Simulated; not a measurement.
# O4YClBi2Au, Hartree-Fock: a self-consistent calculation at fixed positions

Program: an electronic-structure code (development build), plane waves with its own PAW datasets. The cell is a crystal's, with a point defect. It was generated, and needn't be a real material.

## Input

Lengths are in Å, energies in eV and positions fractional. Keys for the starting density, mixing and convergence are left out.

```yaml
crystal:
  lattice:
    - [3.99043, -0.000761, 0.023186]
    - [-0.000761, 3.944295, 0.03592]
    - [0.053518, 0.082911, 8.981906]
  atoms:
    - { symbol: O, position: [0.517412, 0.978415, 0.842122] }
    - { symbol: O, position: [0.004765, 0.499141, 0.845633] }
    - { symbol: O, position: [0.502781, 0.980554, 0.15703] }
    - { symbol: O, position: [0.99561, 0.501046, 0.163804] }
    - { symbol: "Y", position: [0.019171, 0.995426, 0.007482] }
    - { symbol: Cl, position: [0.992382, 0.997418, 0.500722] }
    - { symbol: Bi, position: [0.501941, 0.507134, 0.725199] }
    - { symbol: Bi, position: [0.510855, 0.48981, 0.284829] }
    - { symbol: Au, position: [0.956133, 0.491644, 0.460807] }
kpoints:
  mp_grid: { grid: [3, 3, 1], shift: [0, 0, 0] }
magnetization:
  spin_polarized: false
scf:
  occupations: { method: fermi_dirac, width: 0.0553 }
hamiltonian:
  pseudopotentials: { kind: paw }
  xc: hf
basis:
  ecutwfc: 420
```

## Result

The hybrid ran on the mesh above. Its free energy and density were then corrected to a 5×5×2 mesh, by adding the change that a PBE run showed between the two meshes.

- Free energy: -44640.7811 eV per cell, -4960.0868 eV per atom (its zero depends on the PAW datasets)
- Valence electrons: 91
- k-points at the start of the run: 5
- Spin: not polarised

Electrons near each atom are the smooth valence density's integral over a sphere (radii in Å: O 0.95, Y 1.40, Cl 1.28, Bi 1.40, Au 1.40). The spheres may overlap, only waves up to 11 Å⁻¹ are summed, and the values aren't ionic charges.

| Atom | Electrons |
|---|---|
| O 1 | 5.81 |
| O 2 | 5.81 |
| O 3 | 5.81 |
| O 4 | 5.83 |
| Y 5 | 8.58 |
| Cl 6 | 7.23 |
| Bi 7 | 12.64 |
| Bi 8 | 12.87 |
| Au 9 | 19.08 |

Long-wave Fourier components of the smooth valence density, as its integral over the cell times exp(-iG·r), in electrons:

| h k l | d, Å | Re | Im |
|---|---|---|---|
| 0 0 1 | 8.980 | -6.20 | -4.78 |
| 0 0 2 | 4.490 | -2.96 | 7.89 |
| 1 0 0 | 3.990 | 5.43 | 4.75 |
| 0 1 0 | 3.944 | -22.7 | 0.67 |
| 1 0 1 | 3.663 | -6.05 | -8.12 |
| 0 1 1 | 3.636 | 17.6 | 4.76 |
| 1 0 -1 | 3.631 | -8.41 | -0.61 |
| 0 1 -1 | 3.587 | 19.7 | -1.50 |
| 1 0 2 | 3.000 | 30.9 | 5.84 |
| 0 0 3 | 2.993 | -16.9 | -8.64 |
| 0 1 2 | 2.990 | 13.5 | -7.91 |
| 1 0 -2 | 2.965 | 34.3 | -2.60 |
| 0 1 -2 | 2.937 | 11.9 | 6.50 |
| 1 -1 0 | 2.806 | -5.89 | -2.13 |

This state isn't known to be the ground state.
